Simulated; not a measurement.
# I2Si2S7, revPBE: a self-consistent calculation at fixed positions

Program: an electronic-structure code (development build), plane waves with its own PAW datasets. The cell is a known structure type with other elements put in, at an estimated volume. It was generated, and needn't be a real material.

## Input

Lengths are in Å, energies in eV and positions fractional. Keys for the starting density, mixing and convergence are left out.

```yaml
crystal:
  lattice:
    - [4.114944, 5.343341, 0.0]
    - [4.114944, -5.343341, 0.0]
    - [1.309181, 0.0, -5.697912]
  atoms:
    - { symbol: I, position: [0.30771, 0.69229, 0.0] }
    - { symbol: I, position: [0.69229, 0.30771, 0.0] }
    - { symbol: Si, position: [0.2203, 0.2203, 0.5899] }
    - { symbol: Si, position: [0.7797, 0.7797, 0.4101] }
    - { symbol: S, position: [0.0, 0.0, 0.5] }
    - { symbol: S, position: [0.3902, 0.3902, 0.2823] }
    - { symbol: S, position: [0.6098, 0.6098, 0.7177] }
    - { symbol: S, position: [0.3912, 0.0784, 0.7817] }
    - { symbol: S, position: [0.9216, 0.6088, 0.2183] }
    - { symbol: S, position: [0.6088, 0.9216, 0.2183] }
    - { symbol: S, position: [0.0784, 0.3912, 0.7817] }
kpoints:
  mp_grid: { grid: [3, 3, 3], shift: [0.5, 0.5, 0.5] }
magnetization:
  spin_polarized: false
scf:
  occupations: { method: fermi_dirac }
  lower_state_search: "off"
hamiltonian:
  pseudopotentials: { kind: paw }
  xc: revpbe
basis:
  ecutwfc: 420
```

## Result

- Free energy: -22641.1427 eV per cell, -2058.2857 eV per atom (its zero depends on the PAW datasets)
- Energy extrapolated to zero smearing: -22641.0454 eV per cell
- Valence electrons: 84
- k-points at the start of the run: 10
- Spin: not polarised

Electrons near each atom are the smooth valence density's integral over a sphere (radii in Å: I 1.40, Si 1.40, S 1.32). The spheres may overlap, only waves up to 11 Å⁻¹ are summed, and the values aren't ionic charges.

| Atom | Electrons |
|---|---|
| I 1 | 14.98 |
| I 2 | 14.98 |
| Si 3 | 4.71 |
| Si 4 | 4.71 |
| S 5 | 5.76 |
| S 6 | 5.52 |
| S 7 | 5.52 |
| S 8 | 5.47 |
| S 9 | 5.47 |
| S 10 | 5.47 |
| S 11 | 5.47 |

Long-wave Fourier components of the smooth valence density, as its integral over the cell times exp(-iG·r), in electrons:

| h k l | d, Å | Re | Im |
|---|---|---|---|
| 1 0 0 | 6.415 | -10.9 | 0.00 |
| 0 1 0 | 6.415 | -10.9 | 0.00 |
| 0 0 1 | 5.698 | 20.8 | 0.00 |
| 1 -1 0 | 5.343 | -8.84 | 0.00 |
| 0 1 1 | 4.698 | -6.53 | 0.00 |
| 1 0 1 | 4.698 | -6.53 | 0.00 |
| 1 1 0 | 4.010 | 11.3 | 0.00 |
| 1 0 -1 | 3.925 | -16.7 | 0.00 |
| 0 1 -1 | 3.925 | -16.7 | 0.00 |
| 1 -1 1 | 3.898 | -27.1 | 0.00 |
| 1 -1 -1 | 3.898 | -27.1 | 0.00 |
| 1 1 1 | 3.692 | 29.0 | 0.00 |
| 2 -1 0 | 3.256 | 16.7 | 0.00 |
| 1 -2 0 | 3.256 | 16.7 | 0.00 |

This state isn't known to be the ground state.
